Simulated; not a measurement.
# Ga4Ta2P4, PBE +U: a self-consistent calculation at fixed positions

Program: an electronic-structure code (development build), plane waves with its own PAW datasets. The cell is a known structure type with other elements put in, at an estimated volume. It was generated, and needn't be a real material.

## Input

Lengths are in Å, energies in eV and positions fractional. Keys for the starting density, mixing and convergence are left out.

```yaml
crystal:
  lattice:
    - [3.031229, 0.0, 0.0]
    - [1.515615, -5.325304, 0.0]
    - [0.0, 0.0, -10.507213]
  atoms:
    - { symbol: Ga, position: [0.22403, 0.55194, 0.75] }
    - { symbol: Ga, position: [0.77597, 0.44806, 0.25] }
    - { symbol: Ga, position: [0.0, 0.0, 0.0] }
    - { symbol: Ga, position: [0.0, 0.0, 0.5] }
    - { symbol: Ta, position: [0.47665, 0.0467, 0.75] }
    - { symbol: Ta, position: [0.52335, 0.9533, 0.25] }
    - { symbol: P, position: [0.20138, 0.59724, 0.95605] }
    - { symbol: P, position: [0.79862, 0.40276, 0.45605] }
    - { symbol: P, position: [0.79862, 0.40276, 0.04395] }
    - { symbol: P, position: [0.20138, 0.59724, 0.54395] }
kpoints:
  mp_grid: { grid: [6, 4, 2], shift: [0.5, 0.5, 0.0] }
magnetization:
  spin_polarized: false
scf:
  occupations: { method: fermi_dirac }
  lower_state_search: "off"
hamiltonian:
  pseudopotentials: { kind: paw }
  xc: pbe
  hubbard:
    projectors: all-electron-ortho-atomic
    sites: [{ species: Ta, l: d, u_eff: 7.53 }]
basis:
  ecutwfc: 420
```

## Result

- Free energy: -37998.2208 eV per cell, -3799.8221 eV per atom (its zero depends on the PAW datasets)
- Energy extrapolated to zero smearing: -37998.1685 eV per cell
- Valence electrons: 98
- k-points at the start of the run: 24
- Spin: not polarised

Electrons near each atom are the smooth valence density's integral over a sphere (radii in Å: Ga 1.40, Ta 1.40, P 1.39). The spheres may overlap, only waves up to 11 Å⁻¹ are summed, and the values aren't ionic charges.

| Atom | Electrons |
|---|---|
| Ga 1 | 12.61 |
| Ga 2 | 12.61 |
| Ga 3 | 12.52 |
| Ga 4 | 12.52 |
| Ta 5 | 10.94 |
| Ta 6 | 10.94 |
| P 7 | 5.46 |
| P 8 | 5.46 |
| P 9 | 5.46 |
| P 10 | 5.46 |

Eigenvalues of the Hubbard occupation matrices (for one spin):

- Ta 5 5d: 0.03 0.10 0.17 0.71 0.77
- Ta 6 5d: 0.03 0.10 0.17 0.71 0.77

Long-wave Fourier components of the smooth valence density, as its integral over the cell times exp(-iG·r), in electrons:

| h k l | d, Å | Re | Im |
|---|---|---|---|
| 0 1 0 | 5.325 | 8.90 | 0.00 |
| 0 0 2 | 5.254 | -8.08 | 0.00 |
| 0 1 1 | 4.750 | -3.57 | 0.00 |
| 0 1 -1 | 4.750 | 3.57 | 0.00 |
| 0 1 2 | 3.740 | 16.7 | 0.00 |
| 0 1 -2 | 3.740 | 16.7 | 0.00 |
| 0 1 3 | 2.926 | -0.74 | 0.00 |
| 0 1 -3 | 2.926 | 0.74 | 0.00 |
| 1 0 0 | 2.916 | 10.5 | 0.00 |
| 1 1 0 | 2.916 | 10.5 | 0.00 |
| 1 1 1 | 2.809 | -20.7 | 0.00 |
| 1 1 -1 | 2.809 | 20.7 | 0.00 |
| 1 0 1 | 2.809 | 20.7 | 0.00 |
| 1 0 -1 | 2.809 | -20.7 | 0.00 |

A later search on this cell and these settings reached a lower state, so the state above isn't the ground state.
